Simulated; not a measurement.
# HNa, r2SCAN50: a self-consistent calculation at fixed positions

Program: an electronic-structure code (development build), plane waves with its own PAW datasets. The cell is a crystal's, with a point defect. It was generated, and needn't be a real material.

## Input

Lengths are in Å, energies in eV and positions fractional. Keys for the starting density, mixing and convergence are left out.

```yaml
crystal:
  lattice:
    - [0.103157, 2.488034, 2.403327]
    - [2.555675, 0.07728, 2.429203]
    - [2.642139, 2.600373, -0.009183]
  atoms:
    - { symbol: H, position: [0.014119, 0.002478, 0.986437] }
    - { symbol: Na, position: [0.478994, 0.500008, 0.506401] }
kpoints:
  mp_grid: { grid: [4, 4, 4], shift: [0, 0, 0] }
magnetization:
  spin_polarized: false
scf:
  occupations: { method: gaussian, width: 0.0888 }
hamiltonian:
  pseudopotentials: { kind: paw }
  xc: r2scan50
basis:
  ecutwfc: 500
```

## Result

The hybrid ran on the mesh above. Its free energy and density were then corrected to a 6×6×6 mesh, by adding the change that an r2SCAN run showed between the two meshes.

- Free energy: -1504.5852 eV per cell, -752.2926 eV per atom (its zero depends on the PAW datasets)
- Valence electrons: 10
- k-points at the start of the run: 36
- Spin: not polarised

Electrons near each atom are the smooth valence density's integral over a sphere (radii in Å: H 0.66, Na 1.40). The spheres may overlap, only waves up to 11 Å⁻¹ are summed, and the values aren't ionic charges.

| Atom | Electrons |
|---|---|
| H 1 | 0.62 |
| Na 2 | 8.23 |

Long-wave Fourier components of the smooth valence density, as its integral over the cell times exp(-iG·r), in electrons:

| h k l | d, Å | Re | Im |
|---|---|---|---|
| 0 0 1 | 2.951 | -5.80 | 0.34 |
| 1 1 1 | 2.936 | -5.76 | -0.62 |
| 0 1 0 | 2.824 | -5.73 | -0.01 |
| 1 0 0 | 2.783 | -5.65 | -0.92 |
| 0 1 1 | 2.542 | 6.89 | -0.20 |
| 1 0 1 | 2.500 | 6.81 | 0.56 |
| 1 1 0 | 2.421 | 6.64 | 0.73 |
| 1 1 2 | 1.853 | 5.41 | 0.28 |
| 1 2 1 | 1.760 | 5.13 | 0.43 |
| 0 1 -1 | 1.752 | 5.12 | 0.16 |
| 1 0 -1 | 1.746 | 5.03 | 0.76 |
| 2 1 1 | 1.726 | 4.93 | 1.01 |
| 1 -1 0 | 1.719 | 4.98 | 0.59 |
| 1 2 2 | 1.557 | -3.96 | -0.20 |

This state isn't known to be the ground state.
